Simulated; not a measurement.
# Se4Sn2, r2SCAN: a self-consistent calculation at fixed positions

Program: an electronic-structure code (development build), plane waves with its own PAW datasets. The cell is a known structure type with other elements put in, at an estimated volume. It was generated, and needn't be a real material.

## Input

Lengths are in Å, energies in eV and positions fractional. Keys for the starting density, mixing and convergence are left out.

```yaml
crystal:
  lattice:
    - [5.15082, 0.0, 0.0]
    - [-2.57541, 4.460745, 0.0]
    - [0.0, 0.0, 6.309837]
  atoms:
    - { symbol: Se, position: [0.3333, 0.6667, 0.75] }
    - { symbol: Se, position: [0.6666, 0.3333, 0.25] }
    - { symbol: Sn, position: [0.3333, 0.6667, 0.25] }
    - { symbol: Sn, position: [0.6666, 0.3333, 0.75] }
    - { symbol: Se, position: [0.0, 0.0, 0.0] }
    - { symbol: Se, position: [0.0, 0.0, 0.5] }
kpoints:
  mp_grid: { grid: [4, 4, 3], shift: [0.0, 0.0, 0.0] }
magnetization:
  spin_polarized: false
scf:
  occupations: { method: fermi_dirac }
  lower_state_search: "off"
hamiltonian:
  pseudopotentials: { kind: paw }
  xc: r2scan
basis:
  ecutwfc: 500
```

## Result

- Free energy: -33988.9050 eV per cell, -5664.8175 eV per atom (its zero depends on the PAW datasets)
- Energy extrapolated to zero smearing: -33988.8231 eV per cell
- Valence electrons: 92
- k-points at the start of the run: 14
- Spin: not polarised

Electrons near each atom are the smooth valence density's integral over a sphere (radii in Å: Se 1.40, Sn 1.40). The spheres may overlap, only waves up to 11 Å⁻¹ are summed, and the values aren't ionic charges.

| Atom | Electrons |
|---|---|
| Se 1 | 14.80 |
| Se 2 | 14.80 |
| Sn 3 | 11.94 |
| Sn 4 | 11.94 |
| Se 5 | 14.75 |
| Se 6 | 14.75 |

Long-wave Fourier components of the smooth valence density, as its integral over the cell times exp(-iG·r), in electrons:

| h k l | d, Å | Re | Im |
|---|---|---|---|
| 0 1 0 | 4.461 | 2.77 | 0.00 |
| 1 0 0 | 4.461 | 2.76 | -0.01 |
| 1 -1 0 | 4.461 | 2.76 | -0.01 |
| 0 1 1 | 3.643 | -4.85 | 0.00 |
| 0 1 -1 | 3.643 | 4.85 | 0.00 |
| 1 0 1 | 3.642 | 4.85 | 0.00 |
| 1 0 -1 | 3.642 | -4.85 | 0.00 |
| 1 -1 1 | 3.642 | -4.85 | 0.00 |
| 1 -1 -1 | 3.642 | 4.85 | 0.00 |
| 0 0 2 | 3.155 | -16.7 | 0.00 |
| 0 1 2 | 2.576 | 36.2 | 0.00 |
| 0 1 -2 | 2.576 | 36.2 | 0.00 |
| 1 0 2 | 2.576 | 36.3 | 0.01 |
| 1 0 -2 | 2.576 | 36.3 | 0.01 |

This state isn't known to be the ground state.
